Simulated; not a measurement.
# Co2In4S8Ga, PBEsol +U: a self-consistent calculation at fixed positions

Program: an electronic-structure code (development build), plane waves with its own PAW datasets. The cell is a crystal's, with a point defect. It was generated, and needn't be a real material.

## Input

Lengths are in Å, energies in eV and positions fractional. Keys for the starting density, mixing and convergence are left out.

```yaml
crystal:
  lattice:
    - [0.13115, 5.615039, 5.471225]
    - [5.425394, 0.037363, 5.565012]
    - [5.36297, 5.646402, 0.099787]
  atoms:
    - { symbol: Co, position: [0.028, 0.027553, 0.977073], spin: 3.0 }
    - { symbol: Co, position: [0.252118, 0.247299, 0.223751], spin: 3.0 }
    - { symbol: In, position: [0.601861, 0.617492, 0.646049], spin: 0.0 }
    - { symbol: In, position: [0.124197, 0.640892, 0.60468], spin: 0.0 }
    - { symbol: In, position: [0.624733, 0.632944, 0.106716], spin: 0.0 }
    - { symbol: In, position: [0.616228, 0.124536, 0.645936], spin: 0.0 }
    - { symbol: S, position: [0.378115, 0.361595, 0.407302], spin: 0.0 }
    - { symbol: S, position: [0.390455, 0.864461, 0.857186], spin: 0.0 }
    - { symbol: S, position: [0.382955, 0.393783, 0.854117], spin: 0.0 }
    - { symbol: S, position: [0.857876, 0.41665, 0.864364], spin: 0.0 }
    - { symbol: S, position: [0.837638, 0.380058, 0.38916], spin: 0.0 }
    - { symbol: S, position: [0.877023, 0.837963, 0.88545], spin: 0.0 }
    - { symbol: S, position: [0.414777, 0.850113, 0.364782], spin: 0.0 }
    - { symbol: S, position: [0.903424, 0.829568, 0.386688], spin: 0.0 }
    - { symbol: Ga, position: [0.245318, 0.087023, 0.034866], spin: 0.0 }
kpoints:
  mp_grid: { grid: [3, 3, 3], shift: [0.0, 0.0, 0.5] }
magnetization:
  spin_polarized: true
scf:
  occupations: { method: fermi_dirac }
  lower_state_search: "off"
hamiltonian:
  pseudopotentials: { kind: paw }
  xc: pbesol
  hubbard:
    projectors: all-electron-ortho-atomic
    sites: [{ species: Co, l: d, u_eff: 5.96 }]
basis:
  ecutwfc: 420
```

## Result

- Free energy: -43109.3511 eV per cell, -2873.9567 eV per atom (its zero depends on the PAW datasets)
- Energy extrapolated to zero smearing: -43109.3199 eV per cell
- Valence electrons: 147
- k-points at the start of the run: 14
- Spin: collinear
- Total spin moment of the cell: about 4.6 μB

Electrons near each atom are the smooth valence density's integral over a sphere (radii in Å: Co 1.39, In 1.40, S 1.32, Ga 1.40). The spheres may overlap, only waves up to 11 Å⁻¹ are summed, and the values aren't ionic charges. The spin moments are the program's own, from other spheres that don't overlap.

| Atom | Electrons | Spin moment, μB |
|---|---|---|
| Co 1 | 16.35 | 1.95 |
| Co 2 | 16.22 | 2.09 |
| In 3 | 11.52 | 0.02 |
| In 4 | 11.44 | 0.00 |
| In 5 | 11.49 | 0.00 |
| In 6 | 11.37 | 0.00 |
| S 7 | 5.22 | 0.01 |
| S 8 | 5.54 | 0.02 |
| S 9 | 5.44 | 0.01 |
| S 10 | 5.34 | 0.01 |
| S 11 | 5.25 | 0.01 |
| S 12 | 5.26 | 0.00 |
| S 13 | 5.28 | 0.02 |
| S 14 | 5.24 | 0.01 |
| Ga 15 | 12.26 | 0.02 |

Long-wave Fourier components of the smooth valence density, as its integral over the cell times exp(-iG·r), in electrons:

| h k l | d, Å | Re | Im |
|---|---|---|---|
| 1 1 1 | 6.417 | -12.3 | -13.1 |
| 0 1 0 | 6.359 | 6.86 | -4.33 |
| 0 0 1 | 6.257 | 13.8 | 3.59 |
| 1 0 0 | 6.210 | -3.44 | -13.8 |
| 1 0 1 | 5.612 | -3.87 | -14.1 |
| 1 1 0 | 5.466 | -6.01 | -14.9 |
| 0 1 1 | 5.326 | 9.11 | -11.0 |
| 2 1 1 | 3.917 | 19.2 | -1.17 |
| 0 1 -1 | 3.914 | 36.8 | -7.21 |
| 1 1 2 | 3.887 | 18.7 | -1.97 |
| 1 2 1 | 3.885 | 17.1 | -5.21 |
| 1 -1 0 | 3.839 | 33.5 | -12.0 |
| 1 0 -1 | 3.748 | 28.8 | -9.88 |
| 2 1 2 | 3.384 | 25.4 | -15.8 |

This state isn't known to be the ground state.
